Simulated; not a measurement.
# Fe4In4Sr4, PBE with spin-orbit coupling: a self-consistent calculation at fixed positions

Program: an electronic-structure code (development build), plane waves with its own PAW datasets. The cell is a known structure type with other elements put in, then strained and with its atoms displaced. It was generated, and needn't be a real material.

## Input

Lengths are in Å, energies in eV and positions fractional. Keys for the starting density, mixing and convergence are left out.

```yaml
crystal:
  lattice:
    - [7.822188, -0.003682, -0.007272]
    - [-0.002214, 4.737183, 0.008717]
    - [-0.007779, 0.015503, 8.397206]
  atoms:
    - { symbol: Fe, position: [0.633806, 0.225859, 0.074146] }
    - { symbol: Fe, position: [0.875239, 0.747418, 0.54414] }
    - { symbol: Fe, position: [0.151763, 0.218108, 0.434998] }
    - { symbol: Fe, position: [0.338288, 0.75953, 0.93779] }
    - { symbol: In, position: [0.312816, 0.324171, 0.110681] }
    - { symbol: In, position: [0.210848, 0.766121, 0.615001] }
    - { symbol: In, position: [0.768877, 0.280039, 0.377153] }
    - { symbol: In, position: [0.685895, 0.727178, 0.854784] }
    - { symbol: Sr, position: [0.506186, 0.230541, 0.69543] }
    - { symbol: Sr, position: [0.002952, 0.758161, 0.180061] }
    - { symbol: Sr, position: [0.977897, 0.270794, 0.82241] }
    - { symbol: Sr, position: [0.481143, 0.788404, 0.319121] }
kpoints:
  mp_grid: { grid: [3, 4, 2], shift: [0.5, 0.5, 0.0] }
magnetization:
  noncollinear: true
  spin_orbit: true
scf:
  occupations: { method: fermi_dirac }
hamiltonian:
  pseudopotentials: { kind: paw_fr }
  xc: pbe
basis:
  ecutwfc: 420
```

## Result

- Free energy: -54495.5198 eV per cell, -4541.2933 eV per atom (its zero depends on the PAW datasets)
- Energy extrapolated to zero smearing: -54495.0892 eV per cell
- Valence electrons: 156
- k-points at the start of the run: 12
- Spin: spinor wavefunctions, with every site's spin moment under 0.01 μB

Electrons near each atom are the smooth valence density's integral over a sphere (radii in Å: Fe 1.40, In 1.40, Sr 1.40). The spheres may overlap, only waves up to 11 Å⁻¹ are summed, and the values aren't ionic charges.

| Atom | Electrons |
|---|---|
| Fe 1 | 15.28 |
| Fe 2 | 15.23 |
| Fe 3 | 15.19 |
| Fe 4 | 15.31 |
| In 5 | 11.63 |
| In 6 | 11.56 |
| In 7 | 11.52 |
| In 8 | 11.53 |
| Sr 9 | 8.10 |
| Sr 10 | 8.05 |
| Sr 11 | 8.04 |
| Sr 12 | 8.09 |

Long-wave Fourier components of the smooth valence density, as its integral over the cell times exp(-iG·r), in electrons:

| h k l | d, Å | Re | Im |
|---|---|---|---|
| 0 0 1 | 8.397 | -1.04 | -1.32 |
| 1 0 0 | 7.822 | -3.56 | -2.67 |
| 1 0 -1 | 5.729 | -29.7 | -2.13 |
| 1 0 1 | 5.718 | -29.7 | -0.83 |
| 0 1 0 | 4.737 | 0.46 | 1.45 |
| 0 0 2 | 4.199 | 21.6 | 2.25 |
| 0 1 1 | 4.132 | -27.2 | -1.87 |
| 0 1 -1 | 4.119 | 18.4 | -2.15 |
| 1 -1 0 | 4.054 | -5.82 | -6.45 |
| 1 1 0 | 4.050 | 4.01 | 2.92 |
| 2 0 0 | 3.911 | -18.0 | -0.47 |
| 1 0 -2 | 3.702 | 10.4 | -6.98 |
| 1 0 2 | 3.696 | -1.57 | -5.08 |
| 1 -1 -1 | 3.656 | -13.1 | 8.19 |

A later search on this cell and these settings reached a state 233 meV per atom lower, so the state above isn't the ground state.
